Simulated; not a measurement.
# TeCl2Eu2, a composed functional: a self-consistent calculation at fixed positions

Program: an electronic-structure code (development build), plane waves with its own PAW datasets. The cell is a known structure type with other elements put in, at an estimated volume. It was generated, and needn't be a real material.

## Input

Lengths are in Å, energies in eV and positions fractional. Keys for the starting density, mixing and convergence are left out.

```yaml
crystal:
  lattice:
    - [0.0, 4.46168658, 0.0]
    - [4.46168658, 0.0, 0.0]
    - [2.23084379, 2.23084379, -7.05233989]
  atoms:
    - { symbol: Te, position: [0.0, 0.0, 0.0] }
    - { symbol: Cl, position: [0.25, 0.75, 0.5] }
    - { symbol: Cl, position: [0.75, 0.25, 0.5] }
    - { symbol: Eu, position: [0.33839, 0.33839, 0.32322], spin: 7.0 }
    - { symbol: Eu, position: [0.66161, 0.66161, 0.67678], spin: -7.0 }
kpoints:
  mp_grid: { grid: [3, 3, 2], shift: [0, 0, 0] }
magnetization:
  spin_polarized: true
scf:
  occupations: { method: methfessel_paxton, width: 0.0734 }
hamiltonian:
  pseudopotentials: { kind: paw }
  xc: { preset: r2scan0, exx: 0.126 }
basis:
  ecutwfc: 500
```

## Result

The hybrid ran on the mesh above. Its free energy and density were then corrected to a 4×4×3 mesh, by adding the change that an r2SCAN run showed between the two meshes.

- Free energy: -26728.5619 eV per cell, -5345.7124 eV per atom (its zero depends on the PAW datasets)
- Valence electrons: 64
- k-points at the start of the run: 8
- Spin: collinear
- Total spin moment of the cell: about 0.0 μB

Electrons near each atom are the smooth valence density's integral over a sphere (radii in Å: Te 1.40, Cl 1.28, Eu 1.40). The spheres may overlap, only waves up to 11 Å⁻¹ are summed, and the values aren't ionic charges. The spin moments are the program's own, from other spheres that don't overlap.

| Atom | Electrons | Spin moment, μB |
|---|---|---|
| Te 1 | 14.08 | 0.00 |
| Cl 2 | 6.55 | 0.00 |
| Cl 3 | 6.55 | 0.00 |
| Eu 4 | 15.02 | 6.77 |
| Eu 5 | 15.02 | -6.77 |

Long-wave Fourier components of the smooth valence density, as its integral over the cell times exp(-iG·r), in electrons:

| h k l | d, Å | Re | Im |
|---|---|---|---|
| 0 0 1 | 7.052 | -11.0 | 0.00 |
| 0 1 0 | 4.254 | -0.89 | 0.00 |
| 0 1 1 | 4.254 | -0.89 | 0.00 |
| 1 0 0 | 4.254 | -0.89 | 0.00 |
| 1 0 1 | 4.254 | -0.89 | 0.00 |
| 0 0 2 | 3.526 | 5.97 | 0.00 |
| 1 0 -1 | 3.236 | 30.8 | 0.00 |
| 0 1 2 | 3.236 | 30.8 | 0.00 |
| 0 1 -1 | 3.236 | 30.8 | 0.00 |
| 1 0 2 | 3.236 | 30.8 | 0.00 |
| 1 1 1 | 3.155 | 22.6 | 0.00 |
| 1 -1 0 | 3.155 | 22.6 | 0.00 |
| 1 1 0 | 2.880 | 7.19 | 0.00 |
| 1 1 2 | 2.880 | 7.19 | 0.00 |

This state isn't known to be the ground state.
